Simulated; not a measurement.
# Ca2C2O6, PBE: a self-consistent calculation at fixed positions

Program: an electronic-structure code (development build), plane waves with its own PAW datasets. The cell is strained, with displaced atoms. It was generated, and needn't be a real material.

## Input

Lengths are in Å, energies in eV and positions fractional. Keys for the starting density, mixing and convergence are left out.

```yaml
crystal:
  lattice:
    - [2.525713, 4.375584, -0.000221]
    - [-2.519297, 4.37188, -0.00076]
    - [-2.520821, 1.455409, 5.7561]
  atoms:
    - { symbol: Ca, position: [0.002705, 0.996425, 0.014839] }
    - { symbol: Ca, position: [0.499677, 0.996217, 0.505013] }
    - { symbol: C, position: [0.260454, 0.498809, 0.776056] }
    - { symbol: C, position: [0.765917, 0.483449, 0.256168] }
    - { symbol: O, position: [0.488663, 0.247315, 0.738001] }
    - { symbol: O, position: [0.259631, 0.742148, 0.76334] }
    - { symbol: O, position: [0.017097, 0.497065, 0.770738] }
    - { symbol: O, position: [0.519488, 0.737887, 0.253781] }
    - { symbol: O, position: [0.768286, 0.22857, 0.256749] }
    - { symbol: O, position: [0.006956, 0.478929, 0.279973] }
kpoints:
  mp_grid: { grid: [4, 5, 3], shift: [0.5, 0.5, 0.0] }
magnetization:
  spin_polarized: false
scf:
  occupations: { method: fermi_dirac }
  lower_state_search: "off"
hamiltonian:
  pseudopotentials: { kind: paw }
  xc: pbe
basis:
  ecutwfc: 420
```

## Result

- Free energy: -7547.0035 eV per cell, -754.7003 eV per atom (its zero depends on the PAW datasets)
- Energy extrapolated to zero smearing: -7547.0035 eV per cell
- Valence electrons: 64
- k-points at the start of the run: 30
- Spin: not polarised

Electrons near each atom are the smooth valence density's integral over a sphere (radii in Å: Ca 1.40, C 1.06, O 0.95). The spheres may overlap, only waves up to 11 Å⁻¹ are summed, and the values aren't ionic charges.

| Atom | Electrons |
|---|---|
| Ca 1 | 8.44 |
| Ca 2 | 8.48 |
| C 3 | 6.43 |
| C 4 | 6.44 |
| O 5 | 5.92 |
| O 6 | 6.12 |
| O 7 | 6.06 |
| O 8 | 6.02 |
| O 9 | 6.00 |
| O 10 | 6.10 |

Long-wave Fourier components of the smooth valence density, as the integral over the cell of the density times exp(-iG·r), in electrons:

| h k l | d, Å | Re | Im |
|---|---|---|---|
| 0 0 1 | 5.756 | -0.30 | -0.48 |
| 1 1 0 | 4.240 | -0.54 | -0.10 |
| 1 0 0 | 4.239 | 0.35 | -0.69 |
| 0 1 1 | 4.234 | -0.85 | 0.07 |
| 1 1 1 | 3.901 | -1.94 | -0.46 |
| 1 0 -1 | 3.901 | -2.87 | 0.89 |
| 0 1 0 | 3.898 | -1.59 | -0.75 |
| 1 1 -1 | 3.073 | 25.8 | 1.32 |
| 1 0 1 | 3.072 | 25.8 | -2.91 |
| 0 1 2 | 3.070 | 22.8 | -3.98 |
| 0 0 2 | 2.878 | -18.9 | 2.86 |
| 1 0 -2 | 2.710 | -0.91 | -2.25 |
| 1 1 2 | 2.710 | 0.43 | -2.17 |
| 0 1 -1 | 2.709 | 0.58 | 1.62 |

This state isn't known to be the ground state.
